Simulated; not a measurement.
# Fe3Sn, PBE +U: a self-consistent calculation at fixed positions

Program: an electronic-structure code (development build), plane waves with its own PAW datasets. The cell is a slab in vacuum. It was generated, and needn't be a real material.

## Input

Lengths are in Å, energies in eV and positions fractional. Keys for the starting density, mixing and convergence are left out.

```yaml
crystal:
  lattice:
    - [3.949412, 0.0, 0.0]
    - [0.039578, 3.691665, 0.0]
    - [0.0, 0.0, 19.02148185]
  atoms:
    - { symbol: Fe, position: [0.517192, 0.996629, 0.44686319], spin: 4.0 }
    - { symbol: Fe, position: [0.523201, 0.454208, 0.55170173], spin: 4.0 }
    - { symbol: Fe, position: [0.969971, 0.505644, 0.46236557], spin: 4.0 }
    - { symbol: Sn, position: [0.109784, 0.922262, 0.55313681] }
kpoints:
  mp_grid: { grid: [5, 5, 1], shift: [0.5, 0.5, 0.0] }
magnetization:
  spin_polarized: true
scf:
  occupations: { method: fermi_dirac }
hamiltonian:
  pseudopotentials: { kind: paw }
  xc: pbe
  hubbard:
    projectors: all-electron-ortho-atomic
    sites: [{ species: Fe, l: d, u_eff: 1.99 }]
efield:
  axis: 3
  dipole_correction: true
basis:
  ecutwfc: 420
```

## Result

- Free energy: -19457.8160 eV per cell, -4864.4540 eV per atom (its zero depends on the PAW datasets)
- Energy extrapolated to zero smearing: -19457.7667 eV per cell
- Valence electrons: 62
- k-points at the start of the run: 13
- Spin: collinear
- Total spin moment of the cell: about 8.7 μB

Electrons near each atom are the smooth valence density's integral over a sphere (radii in Å: Fe 1.40, Sn 1.40). The spheres may overlap, only waves up to 11 Å⁻¹ are summed, and the values aren't ionic charges. The spin moments are the program's own, from other spheres that don't overlap.

| Atom | Electrons | Spin moment, μB |
|---|---|---|
| Fe 1 | 15.29 | 2.99 |
| Fe 2 | 15.60 | 2.73 |
| Fe 3 | 15.56 | 2.73 |
| Sn 4 | 12.59 | -0.05 |

Long-wave Fourier components of the smooth valence density, as the integral over the cell of the density times exp(-iG·r), in electrons:

| h k l | d, Å | Re | Im |
|---|---|---|---|
| 0 0 1 | 19.021 | -58.4 | 0.67 |
| 0 0 2 | 9.511 | 48.3 | -0.89 |
| 0 0 3 | 6.340 | -33.9 | 0.44 |
| 0 0 4 | 4.755 | 17.7 | 0.66 |
| 1 0 0 | 3.949 | -5.26 | -0.65 |
| 1 0 1 | 3.867 | 7.18 | 0.14 |
| 1 0 -1 | 3.867 | 2.17 | 0.87 |
| 0 0 5 | 3.804 | -2.23 | -2.16 |
| 0 1 0 | 3.692 | -3.75 | 1.64 |
| 1 0 2 | 3.647 | -7.61 | 0.78 |
| 1 0 -2 | 3.647 | 1.59 | -1.02 |
| 0 1 1 | 3.624 | 3.79 | -3.73 |
| 0 1 -1 | 3.624 | 4.07 | 0.70 |
| 0 1 2 | 3.442 | -4.19 | 5.23 |

This state isn't known to be the ground state.
